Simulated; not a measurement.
# Cl4Cu4Se4Hg4, a composed functional: a self-consistent calculation at fixed positions

Program: an electronic-structure code (development build), plane waves with its own PAW datasets. The cell is a known structure type with other elements put in, then strained and with its atoms displaced. It was generated, and needn't be a real material.

## Input

Lengths are in Å, energies in eV and positions fractional. Keys for the starting density, mixing and convergence are left out.

```yaml
crystal:
  lattice:
    - [10.378, -0.068542, 0.008868]
    - [-0.028973, 4.326671, 0.003653]
    - [0.008046, 0.007842, 9.249182]
  atoms:
    - { symbol: Cl, position: [0.259422, 0.014546, 0.469337] }
    - { symbol: Cl, position: [0.758853, 0.013603, 0.546687] }
    - { symbol: Cu, position: [0.094269, 0.977281, 0.223998] }
    - { symbol: Cu, position: [0.394317, 0.944709, 0.215119] }
    - { symbol: Cu, position: [0.583178, 0.008745, 0.793045] }
    - { symbol: Cu, position: [0.911853, 0.991354, 0.801411] }
    - { symbol: Cl, position: [0.249962, 0.984095, 0.023048] }
    - { symbol: Cl, position: [0.749991, 0.029243, 0.984426] }
    - { symbol: Se, position: [0.010309, 0.449519, 0.756578] }
    - { symbol: Se, position: [0.485347, 0.501617, 0.768264] }
    - { symbol: Se, position: [0.508452, 0.515198, 0.227044] }
    - { symbol: Se, position: [0.990007, 0.483785, 0.241982] }
    - { symbol: Hg, position: [0.252352, 0.509592, 0.774825] }
    - { symbol: Hg, position: [0.741578, 0.480631, 0.211181] }
    - { symbol: Hg, position: [0.993033, 0.542965, 0.49453] }
    - { symbol: Hg, position: [0.506763, 0.497275, 0.48646] }
kpoints:
  mp_grid: { grid: [2, 4, 2], shift: [0.5, 0.5, 0.5] }
magnetization:
  spin_polarized: false
scf:
  occupations: { method: gaussian, width: 0.0145 }
  lower_state_search: "off"
hamiltonian:
  pseudopotentials: { kind: paw }
  xc: { exchange: { b88: 0.66, pbe: 0.34 }, correlation: pbe }
basis:
  ecutwfc: 420
```

## Result

- Free energy: -108126.6253 eV per cell, -6757.9141 eV per atom (its zero depends on the PAW datasets)
- Energy extrapolated to zero smearing: -108126.6253 eV per cell
- Valence electrons: 248
- k-points at the start of the run: 8
- Spin: not polarised

Electrons near each atom are the smooth valence density's integral over a sphere (radii in Å: Cl 1.28, Cu 1.40, Se 1.40, Hg 1.40). The spheres may overlap, only waves up to 11 Å⁻¹ are summed, and the values aren't ionic charges.

| Atom | Electrons |
|---|---|
| Cl 1 | 6.13 |
| Cl 2 | 6.13 |
| Cu 3 | 18.36 |
| Cu 4 | 18.48 |
| Cu 5 | 18.34 |
| Cu 6 | 18.42 |
| Cl 7 | 6.21 |
| Cl 8 | 6.21 |
| Se 9 | 15.19 |
| Se 10 | 15.15 |
| Se 11 | 15.29 |
| Se 12 | 15.21 |
| Hg 13 | 18.60 |
| Hg 14 | 18.59 |
| Hg 15 | 18.66 |
| Hg 16 | 18.58 |

Long-wave Fourier components of the smooth valence density, as its integral over the cell times exp(-iG·r), in electrons:

| h k l | d, Å | Re | Im |
|---|---|---|---|
| 1 0 0 | 10.377 | -0.79 | -1.77 |
| 0 0 1 | 9.249 | -6.88 | -2.43 |
| 1 0 1 | 6.911 | -5.99 | 1.79 |
| 1 0 -1 | 6.899 | 0.61 | 1.14 |
| 2 0 0 | 5.189 | 59.2 | 2.33 |
| 0 0 2 | 4.625 | -89.1 | 5.02 |
| 2 0 1 | 4.529 | -29.4 | 2.82 |
| 2 0 -1 | 4.522 | -24.7 | -1.98 |
| 0 1 0 | 4.326 | -28.1 | 5.58 |
| 1 0 2 | 4.227 | -1.81 | 7.65 |
| 1 0 -2 | 4.221 | 2.10 | 5.25 |
| 1 -1 0 | 4.012 | -5.14 | 0.65 |
| 1 1 0 | 3.974 | 11.5 | -5.59 |
| 0 1 1 | 3.921 | 43.3 | 0.36 |

This state isn't known to be the ground state.
